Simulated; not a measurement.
# Ni2N2, a composed functional: a self-consistent calculation at fixed positions

Program: an electronic-structure code (development build), plane waves with its own PAW datasets. The cell is a known structure type with other elements put in, at an estimated volume. It was generated, and needn't be a real material.

## Input

Lengths are in Å, energies in eV and positions fractional. Keys for the starting density, mixing and convergence are left out.

```yaml
crystal:
  lattice:
    - [1.51810306, 2.62942991, 0.0]
    - [-1.51810306, 2.62942991, 0.0]
    - [0.0, 0.0, 4.22882062]
  atoms:
    - { symbol: Ni, position: [0.0, 0.0, 0.0] }
    - { symbol: Ni, position: [0.0, 0.0, 0.5] }
    - { symbol: "N", position: [0.3333, 0.3334, 0.25] }
    - { symbol: "N", position: [0.6666, 0.6667, 0.75] }
kpoints:
  mp_grid: { grid: [4, 4, 3], shift: [0, 0, 0] }
magnetization:
  spin_polarized: false
scf:
  occupations: { method: gaussian, width: 0.1194 }
hamiltonian:
  pseudopotentials: { kind: paw }
  xc:
    exchange: pbe
    correlation: pbe
    exx: { coeff: 0.443, omega: 0.124 }
basis:
  ecutwfc: 420
```

## Result

The hybrid ran on the mesh above. Its free energy and density were then corrected to a 7×7×4 mesh, by adding the change that a PBE run showed between the two meshes.

- Free energy: -12435.7792 eV per cell, -3108.9448 eV per atom (its zero depends on the PAW datasets)
- Valence electrons: 46
- k-points at the start of the run: 14
- Spin: not polarised

Electrons near each atom are the smooth valence density's integral over a sphere (radii in Å: Ni 1.38, N 1.02). The spheres may overlap, only waves up to 11 Å⁻¹ are summed, and the values aren't ionic charges.

| Atom | Electrons |
|---|---|
| Ni 1 | 18.73 |
| Ni 2 | 18.73 |
| N 3 | 4.78 |
| N 4 | 4.78 |

Long-wave Fourier components of the smooth valence density, as its integral over the cell times exp(-iG·r), in electrons:

| h k l | d, Å | Re | Im |
|---|---|---|---|
| 1 0 0 | 2.629 | 22.4 | 0.00 |
| 0 1 0 | 2.629 | 22.4 | 0.00 |
| 1 1 0 | 2.629 | 22.4 | 0.00 |
| 1 0 1 | 2.233 | -4.16 | 0.00 |
| 1 0 -1 | 2.233 | 4.16 | 0.00 |
| 0 1 1 | 2.233 | -4.16 | 0.00 |
| 0 1 -1 | 2.233 | 4.16 | 0.00 |
| 1 1 1 | 2.233 | 4.15 | 0.00 |
| 1 1 -1 | 2.233 | -4.15 | 0.00 |
| 0 0 2 | 2.114 | 17.5 | 0.00 |
| 1 0 2 | 1.648 | 18.7 | 0.00 |
| 1 0 -2 | 1.648 | 18.7 | 0.00 |
| 0 1 2 | 1.648 | 18.7 | 0.00 |
| 0 1 -2 | 1.648 | 18.7 | 0.00 |

This state isn't known to be the ground state.
